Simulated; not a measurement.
# CaLi2C2O6, PBE: a self-consistent calculation at fixed positions

Program: an electronic-structure code (development build), plane waves with its own PAW datasets. The cell is a slab in vacuum. It was generated, and needn't be a real material.

## Input

Lengths are in Å, energies in eV and positions fractional. Keys for the starting density, mixing and convergence are left out.

```yaml
crystal:
  lattice:
    - [4.725549, 0.0, 0.0]
    - [2.408455, 4.168532, 0.0]
    - [0.0, 0.0, 14.22474]
  atoms:
    - { symbol: Ca, position: [0.900995, 0.91648, 0.114672] }
    - { symbol: Li, position: [0.855617, 0.95298, 0.36237] }
    - { symbol: Li, position: [0.527073, 0.59883, 0.256954] }
    - { symbol: C, position: [0.554608, 0.559006, 0.020772] }
    - { symbol: C, position: [0.219732, 0.277818, 0.20969] }
    - { symbol: O, position: [0.700082, 0.300589, 0.018343] }
    - { symbol: O, position: [0.700952, 0.70335, 0.024379] }
    - { symbol: O, position: [0.282477, 0.719912, 0.023794] }
    - { symbol: O, position: [0.069124, 0.537515, 0.209266] }
    - { symbol: O, position: [0.493231, 0.125936, 0.206551] }
    - { symbol: O, position: [0.089732, 0.12427, 0.213068] }
kpoints:
  mp_grid: { grid: [5, 4, 1], shift: [0.5, 0.5, 0.0] }
magnetization:
  spin_polarized: false
scf:
  occupations: { method: fermi_dirac }
  lower_state_search: "off"
hamiltonian:
  pseudopotentials: { kind: paw }
  xc: pbe
basis:
  ecutwfc: 420
```

## Result

- Free energy: -6125.6322 eV per cell, -556.8757 eV per atom (its zero depends on the PAW datasets)
- Energy extrapolated to zero smearing: -6125.5710 eV per cell
- Valence electrons: 60
- k-points at the start of the run: 10
- Spin: not polarised

Electrons near each atom are the smooth valence density's integral over a sphere (radii in Å: Ca 1.40, Li 1.40, C 1.06, O 0.95). The spheres may overlap, only waves up to 11 Å⁻¹ are summed, and the values aren't ionic charges.

| Atom | Electrons |
|---|---|
| Ca 1 | 9.27 |
| Li 2 | 2.21 |
| Li 3 | 2.42 |
| C 4 | 8.21 |
| C 5 | 8.33 |
| O 6 | 6.34 |
| O 7 | 6.07 |
| O 8 | 6.26 |
| O 9 | 6.40 |
| O 10 | 6.32 |
| O 11 | 6.23 |

Long-wave Fourier components of the smooth valence density, as its integral over the cell times exp(-iG·r), in electrons:

| h k l | d, Å | Re | Im |
|---|---|---|---|
| 0 0 1 | 14.225 | 32.4 | -35.3 |
| 0 0 2 | 7.112 | -0.02 | -21.6 |
| 0 0 3 | 4.742 | 2.21 | 1.20 |
| 0 1 0 | 4.168 | 1.79 | 2.65 |
| 1 1 0 | 4.130 | 3.83 | 3.82 |
| 1 0 0 | 4.092 | 2.77 | 3.96 |
| 0 1 1 | 4.000 | -5.90 | 1.25 |
| 0 1 -1 | 4.000 | 0.91 | 10.7 |
| 1 1 1 | 3.966 | 12.1 | 3.71 |
| 1 1 -1 | 3.966 | 2.11 | -4.36 |
| 1 0 1 | 3.932 | -4.54 | -0.31 |
| 1 0 -1 | 3.932 | 0.53 | 11.8 |
| 0 1 2 | 3.596 | -4.83 | 8.68 |
| 0 1 -2 | 3.596 | -6.20 | 15.0 |

This state isn't known to be the ground state.
